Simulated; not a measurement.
# Mg2Fe4Cl8, r2SCAN: a self-consistent calculation at fixed positions

Program: an electronic-structure code (development build), plane waves with its own PAW datasets. The cell is a known structure type with other elements put in, at an estimated volume. It was generated, and needn't be a real material.

## Input

Lengths are in Å, energies in eV and positions fractional. Keys for the starting density, mixing and convergence are left out.

```yaml
crystal:
  lattice:
    - [0.0, 5.253946, 5.253946]
    - [5.253946, 0.0, 5.253946]
    - [5.253946, 5.253946, 0.0]
  atoms:
    - { symbol: Mg, position: [0.0, 0.0, 0.0] }
    - { symbol: Mg, position: [0.25, 0.25, 0.25] }
    - { symbol: Fe, position: [0.625, 0.625, 0.625] }
    - { symbol: Fe, position: [0.125, 0.625, 0.625] }
    - { symbol: Fe, position: [0.625, 0.625, 0.125] }
    - { symbol: Fe, position: [0.625, 0.125, 0.625] }
    - { symbol: Cl, position: [0.375, 0.375, 0.375] }
    - { symbol: Cl, position: [0.375, 0.875, 0.875] }
    - { symbol: Cl, position: [0.375, 0.375, 0.875] }
    - { symbol: Cl, position: [0.875, 0.375, 0.875] }
    - { symbol: Cl, position: [0.875, 0.375, 0.375] }
    - { symbol: Cl, position: [0.875, 0.875, 0.875] }
    - { symbol: Cl, position: [0.375, 0.875, 0.375] }
    - { symbol: Cl, position: [0.875, 0.875, 0.375] }
kpoints:
  mp_grid: { grid: [3, 3, 3], shift: [0.0, 0.0, 0.0] }
magnetization:
  spin_polarized: false
scf:
  occupations: { method: fermi_dirac }
  lower_state_search: "off"
hamiltonian:
  pseudopotentials: { kind: paw }
  xc: r2scan
basis:
  ecutwfc: 500
```

## Result

- Free energy: -30467.7566 eV per cell, -2176.2683 eV per atom (its zero depends on the PAW datasets)
- Energy extrapolated to zero smearing: -30467.3879 eV per cell
- Valence electrons: 140
- k-points at the start of the run: 4
- Spin: not polarised

Electrons near each atom are the smooth valence density's integral over a sphere (radii in Å: Mg 1.40, Fe 1.40, Cl 1.28). The spheres may overlap, only waves up to 11 Å⁻¹ are summed, and the values aren't ionic charges.

| Atom | Electrons |
|---|---|
| Mg 1 | 9.38 |
| Mg 2 | 9.38 |
| Fe 3 | 15.12 |
| Fe 4 | 15.12 |
| Fe 5 | 15.12 |
| Fe 6 | 15.12 |
| Cl 7 | 6.29 |
| Cl 8 | 6.29 |
| Cl 9 | 6.29 |
| Cl 10 | 6.29 |
| Cl 11 | 6.29 |
| Cl 12 | 6.29 |
| Cl 13 | 6.29 |
| Cl 14 | 6.29 |

Long-wave Fourier components of the smooth valence density, as its integral over the cell times exp(-iG·r), in electrons:

| h k l | d, Å | Re | Im |
|---|---|---|---|
| 0 0 1 | 6.067 | -11.8 | 11.8 |
| 0 1 0 | 6.067 | -11.8 | 11.8 |
| 1 0 0 | 6.067 | -11.8 | 11.8 |
| 1 1 1 | 6.067 | -11.8 | -11.8 |
| 0 1 -1 | 3.715 | 15.2 | 0.00 |
| 1 0 -1 | 3.715 | 15.2 | 0.00 |
| 1 1 2 | 3.715 | 15.2 | 0.00 |
| 1 -1 0 | 3.715 | 15.2 | 0.00 |
| 1 2 1 | 3.715 | 15.2 | 0.00 |
| 2 1 1 | 3.715 | 15.2 | 0.00 |
| 1 1 -1 | 3.168 | 24.0 | -24.0 |
| 1 2 0 | 3.168 | 24.0 | 24.0 |
| 2 1 0 | 3.168 | 24.0 | 24.0 |
| 2 2 1 | 3.168 | 24.0 | -24.0 |

This state isn't known to be the ground state.
